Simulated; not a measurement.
# Te10Hf2, a composed functional: a self-consistent calculation at fixed positions

Program: an electronic-structure code (development build), plane waves with its own PAW datasets. The cell is strained, with displaced atoms. It was generated, and needn't be a real material.

## Input

Lengths are in Å, energies in eV and positions fractional. Keys for the starting density, mixing and convergence are left out.

```yaml
crystal:
  lattice:
    - [4.038621, 0.017177, -0.037415]
    - [1.987994, -7.414279, -0.012392]
    - [0.129258, 0.011967, -13.744412]
  atoms:
    - { symbol: Te, position: [0.664174, 0.66486, 0.739439] }
    - { symbol: Te, position: [0.342635, 0.339405, 0.252625] }
    - { symbol: Te, position: [0.236241, 0.58574, 0.560802] }
    - { symbol: Te, position: [0.841454, 0.416319, 0.062986] }
    - { symbol: Te, position: [0.777874, 0.417769, 0.43407] }
    - { symbol: Te, position: [0.220389, 0.563549, 0.94786] }
    - { symbol: Hf, position: [0.358662, 0.33703, 0.75954] }
    - { symbol: Hf, position: [0.719356, 0.601559, 0.252139] }
    - { symbol: Te, position: [0.916502, 0.153684, 0.866774] }
    - { symbol: Te, position: [0.060302, 0.838833, 0.351516] }
    - { symbol: Te, position: [0.060527, 0.861474, 0.140692] }
    - { symbol: Te, position: [0.916111, 0.139184, 0.661651] }
kpoints:
  mp_grid: { grid: [5, 3, 2], shift: [0.5, 0.0, 0.0] }
magnetization:
  spin_polarized: false
scf:
  occupations: { method: cold, width: 0.0467 }
  lower_state_search: "off"
hamiltonian:
  pseudopotentials: { kind: paw }
  xc: { exchange: { slater: 0.73, pbe: 0.27 }, correlation: pbe }
basis:
  ecutwfc: 420
```

## Result

- Free energy: -99218.4721 eV per cell, -8268.2060 eV per atom (its zero depends on the PAW datasets)
- Energy extrapolated to zero smearing: -99218.4721 eV per cell
- Valence electrons: 212
- k-points at the start of the run: 16
- Spin: not polarised

Electrons near each atom are the smooth valence density's integral over a sphere (radii in Å: Te 1.40, Hf 1.40). The spheres may overlap, only waves up to 11 Å⁻¹ are summed, and the values aren't ionic charges.

| Atom | Electrons |
|---|---|
| Te 1 | 13.99 |
| Te 2 | 14.14 |
| Te 3 | 13.96 |
| Te 4 | 14.09 |
| Te 5 | 14.06 |
| Te 6 | 14.08 |
| Hf 7 | 23.93 |
| Hf 8 | 23.96 |
| Te 9 | 14.12 |
| Te 10 | 14.03 |
| Te 11 | 13.98 |
| Te 12 | 14.13 |

Long-wave Fourier components of the smooth valence density, as its integral over the cell times exp(-iG·r), in electrons:

| h k l | d, Å | Re | Im |
|---|---|---|---|
| 0 0 1 | 13.743 | 3.10 | -1.30 |
| 0 1 0 | 7.423 | -62.9 | -6.95 |
| 0 0 2 | 6.871 | -49.2 | 2.33 |
| 0 1 -1 | 6.535 | -34.7 | -14.5 |
| 0 1 1 | 6.527 | 36.6 | 2.56 |
| 0 1 -2 | 5.046 | -4.52 | 8.59 |
| 0 1 2 | 5.038 | 7.93 | 2.86 |
| 0 0 3 | 4.581 | 5.52 | -2.61 |
| 1 0 0 | 3.905 | 23.2 | 5.65 |
| 0 1 -3 | 3.901 | 14.1 | 11.4 |
| 0 1 3 | 3.896 | -16.6 | -1.29 |
| 1 1 0 | 3.888 | 25.0 | 3.72 |
| 1 0 1 | 3.775 | 22.4 | -13.9 |
| 1 1 1 | 3.759 | -19.9 | 4.58 |

This state isn't known to be the ground state.
